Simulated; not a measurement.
# Ca4Sb4Zn2, PBE: a self-consistent calculation at fixed positions

Program: an electronic-structure code (development build), plane waves with its own PAW datasets. The cell is a known structure type with other elements put in, at an estimated volume, with no exact symmetry. It was generated, and needn't be a real material.

## Input

Lengths are in Å, energies in eV and positions fractional. Keys for the starting density, mixing and convergence are left out.

```yaml
crystal:
  lattice:
    - [0.00428249, -0.00142245, 6.64965565]
    - [6.74115571, -3.42919099, 3.32991139]
    - [6.740129, 3.43559049, -3.32121416]
  atoms:
    - { symbol: Ca, position: [0.316582, 0.023616, 0.66534] }
    - { symbol: Ca, position: [0.676554, 0.942213, 0.330809] }
    - { symbol: Ca, position: [0.147852, 0.732262, 0.062258] }
    - { symbol: Ca, position: [0.819334, 0.368616, 0.93576] }
    - { symbol: Sb, position: [0.298014, 0.827387, 0.393032] }
    - { symbol: Sb, position: [0.690298, 0.21589, 0.577068] }
    - { symbol: Sb, position: [0.245221, 0.354363, 0.827695] }
    - { symbol: Sb, position: [0.761922, 0.60001, 0.153767] }
    - { symbol: Zn, position: [0.173853, 0.559828, 0.456405] }
    - { symbol: Zn, position: [0.700181, 0.514223, 0.498954] }
kpoints:
  mp_grid: { grid: [4, 3, 3], shift: [0.5, 0.0, 0.5] }
magnetization:
  spin_polarized: false
scf:
  occupations: { method: fermi_dirac }
hamiltonian:
  pseudopotentials: { kind: paw }
  xc: pbe
basis:
  ecutwfc: 420
```

## Result

- Free energy: -39849.2627 eV per cell, -3984.9263 eV per atom (its zero depends on the PAW datasets)
- Energy extrapolated to zero smearing: -39849.2515 eV per cell
- Valence electrons: 124
- k-points at the start of the run: 18
- Spin: not polarised

Electrons near each atom are the smooth valence density's integral over a sphere (radii in Å: Ca 1.40, Sb 1.40, Zn 1.40). The spheres may overlap, only waves up to 11 Å⁻¹ are summed, and the values aren't ionic charges.

| Atom | Electrons |
|---|---|
| Ca 1 | 8.36 |
| Ca 2 | 8.36 |
| Ca 3 | 8.39 |
| Ca 4 | 8.37 |
| Sb 5 | 13.37 |
| Sb 6 | 13.24 |
| Sb 7 | 13.15 |
| Sb 8 | 13.21 |
| Zn 9 | 11.31 |
| Zn 10 | 11.59 |

Long-wave Fourier components of the smooth valence density, as its integral over the cell times exp(-iG·r), in electrons:

| h k l | d, Å | Re | Im |
|---|---|---|---|
| 0 1 1 | 6.741 | 28.9 | -1.39 |
| 0 0 1 | 6.119 | -22.3 | -4.23 |
| 0 1 0 | 6.114 | -21.1 | 4.85 |
| 1 1 0 | 5.967 | 0.96 | -7.39 |
| 1 0 -1 | 5.961 | 3.97 | 1.99 |
| 1 1 -1 | 4.777 | -8.46 | 0.30 |
| 1 0 0 | 4.775 | -3.87 | 0.98 |
| 1 1 1 | 3.899 | -16.5 | -3.68 |
| 1 2 0 | 3.898 | 13.1 | 5.65 |
| 1 0 -2 | 3.897 | -17.9 | 6.75 |
| 1 -1 -1 | 3.893 | 19.6 | -6.14 |
| 0 1 2 | 3.761 | -19.0 | 0.86 |
| 0 2 1 | 3.758 | -23.0 | 3.24 |
| 1 2 1 | 3.725 | 3.96 | 13.1 |

This state isn't known to be the ground state.
